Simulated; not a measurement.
# BaYb2IrO5, a composed functional: a self-consistent calculation at fixed positions

Program: an electronic-structure code (development build), plane waves with its own PAW datasets. The cell is a known structure type with other elements put in, at an estimated volume. It was generated, and needn't be a real material.

## Input

Lengths are in Å, energies in eV and positions fractional. Keys for the starting density, mixing and convergence are left out.

```yaml
crystal:
  lattice:
    - [0.0, 5.732175, 0.0]
    - [3.76155, 0.0, 0.0]
    - [1.880775, 2.866088, -5.544661]
  atoms:
    - { symbol: Ba, position: [0.5, 0.5, 0.0] }
    - { symbol: Yb, position: [0.20323, 0.70323, 0.59354] }
    - { symbol: Yb, position: [0.79677, 0.29677, 0.40646] }
    - { symbol: Ir, position: [0.0, 0.0, 0.0] }
    - { symbol: O, position: [0.3897, 0.1504, 0.6992] }
    - { symbol: O, position: [0.9111, 0.1504, 0.6992] }
    - { symbol: O, position: [0.6103, 0.8496, 0.3008] }
    - { symbol: O, position: [0.0889, 0.8496, 0.3008] }
    - { symbol: O, position: [0.0, 0.5, 0.0] }
kpoints:
  mp_grid: { grid: [4, 5, 3], shift: [0.0, 0.5, 0.5] }
magnetization:
  spin_polarized: false
scf:
  occupations: { method: fermi_dirac }
  lower_state_search: standard
hamiltonian:
  pseudopotentials: { kind: paw }
  xc: { exchange: r2scan, correlation: pbesol }
basis:
  ecutwfc: 500
```

## Result

- Free energy: -48431.1385 eV per cell, -5381.2376 eV per atom (its zero depends on the PAW datasets)
- Energy extrapolated to zero smearing: -48430.9552 eV per cell
- Valence electrons: 105
- k-points at the start of the run: 31
- Spin: not polarised

Electrons near each atom are the smooth valence density's integral over a sphere (radii in Å: Ba 1.40, Yb 1.40, Ir 1.40, O 0.95). The spheres may overlap, only waves up to 11 Å⁻¹ are summed, and the values aren't ionic charges.

| Atom | Electrons |
|---|---|
| Ba 1 | 7.39 |
| Yb 2 | 22.30 |
| Yb 3 | 22.30 |
| Ir 4 | 16.60 |
| O 5 | 5.74 |
| O 6 | 5.74 |
| O 7 | 5.74 |
| O 8 | 5.74 |
| O 9 | 6.05 |

Long-wave Fourier components of the smooth valence density, as its integral over the cell times exp(-iG·r), in electrons:

| h k l | d, Å | Re | Im |
|---|---|---|---|
| 0 0 1 | 5.545 | -15.2 | 0.00 |
| 1 0 1 | 5.092 | 25.5 | 0.00 |
| 1 0 0 | 5.092 | 25.5 | 0.00 |
| 0 1 0 | 3.562 | 3.22 | 0.00 |
| 0 1 1 | 3.562 | 3.22 | 0.00 |
| 1 -1 0 | 3.145 | -23.4 | 0.00 |
| 1 1 1 | 3.145 | -23.4 | 0.00 |
| 1 0 2 | 3.107 | -16.0 | 0.00 |
| 1 0 -1 | 3.107 | -16.0 | 0.00 |
| 2 0 1 | 2.866 | 31.3 | 0.00 |
| 0 0 2 | 2.772 | 14.6 | 0.00 |
| 1 1 0 | 2.736 | 33.1 | 0.00 |
| 1 1 2 | 2.736 | 33.1 | 0.00 |
| 1 -1 1 | 2.736 | 33.1 | 0.00 |

This state isn't known to be the ground state.
